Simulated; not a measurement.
# ReO6Sr2Zn, a composed functional: a self-consistent calculation at fixed positions

Program: an electronic-structure code (development build), plane waves with its own PAW datasets. The cell is strained, with displaced atoms. It was generated, and needn't be a real material.

## Input

Lengths are in Å, energies in eV and positions fractional. Keys for the starting density, mixing and convergence are left out.

```yaml
crystal:
  lattice:
    - [-0.007056, 5.474253, 0.02782]
    - [5.528552, -0.007056, -0.008459]
    - [2.766818, 2.713637, -3.941762]
  atoms:
    - { symbol: Re, position: [0.522638, 0.516374, 0.007844] }
    - { symbol: O, position: [0.25111, 0.239012, 0.498681] }
    - { symbol: O, position: [0.730413, 0.789078, 0.482054] }
    - { symbol: O, position: [0.19861, 0.272908, 0.022022] }
    - { symbol: O, position: [0.292754, 0.785844, 0.996967] }
    - { symbol: O, position: [0.80923, 0.729935, 0.973432] }
    - { symbol: O, position: [0.708568, 0.215997, 0.975717] }
    - { symbol: Sr, position: [0.749759, 0.22953, 0.507609] }
    - { symbol: Sr, position: [0.269597, 0.765611, 0.506219] }
    - { symbol: Zn, position: [0.003655, 0.999876, 0.971619] }
kpoints:
  mp_grid: { grid: [4, 4, 5], shift: [0.5, 0.5, 0.5] }
magnetization:
  spin_polarized: false
scf:
  occupations: { method: fermi_dirac }
  lower_state_search: "off"
hamiltonian:
  pseudopotentials: { kind: paw }
  xc: { exchange: rpbe, correlation: none }
basis:
  ecutwfc: 420
```

## Result

- Free energy: -24413.3377 eV per cell, -2441.3338 eV per atom (its zero depends on the PAW datasets)
- Energy extrapolated to zero smearing: -24413.2413 eV per cell
- Valence electrons: 83
- k-points at the start of the run: 40
- Spin: not polarised

Electrons near each atom are the smooth valence density's integral over a sphere (radii in Å: Re 1.40, O 0.95, Sr 1.40, Zn 1.40). The spheres may overlap, only waves up to 11 Å⁻¹ are summed, and the values aren't ionic charges.

| Atom | Electrons |
|---|---|
| Re 1 | 14.25 |
| O 2 | 5.79 |
| O 3 | 5.71 |
| O 4 | 5.69 |
| O 5 | 5.76 |
| O 6 | 5.87 |
| O 7 | 5.75 |
| Sr 8 | 8.15 |
| Sr 9 | 8.13 |
| Zn 10 | 12.51 |

Long-wave Fourier components of the smooth valence density, as its integral over the cell times exp(-iG·r), in electrons:

| h k l | d, Å | Re | Im |
|---|---|---|---|
| 0 1 1 | 4.537 | -3.69 | 3.53 |
| 0 1 0 | 4.524 | 3.17 | 0.90 |
| 1 0 0 | 4.521 | -1.59 | 1.18 |
| 1 0 1 | 4.479 | -0.27 | 3.16 |
| 0 0 1 | 3.951 | 17.3 | 2.12 |
| 1 -1 0 | 3.895 | 16.1 | 1.67 |
| 1 1 1 | 3.885 | 15.7 | 0.79 |
| 1 -1 -1 | 2.787 | 13.6 | -2.01 |
| 1 1 0 | 2.777 | 14.1 | -1.90 |
| 0 2 1 | 2.764 | 16.1 | -2.00 |
| 1 1 2 | 2.763 | 12.4 | -0.55 |
| 1 -1 1 | 2.761 | 15.0 | -2.84 |
| 2 0 1 | 2.737 | 16.9 | -1.52 |
| 1 0 -1 | 2.383 | 3.87 | -0.91 |

This state isn't known to be the ground state.
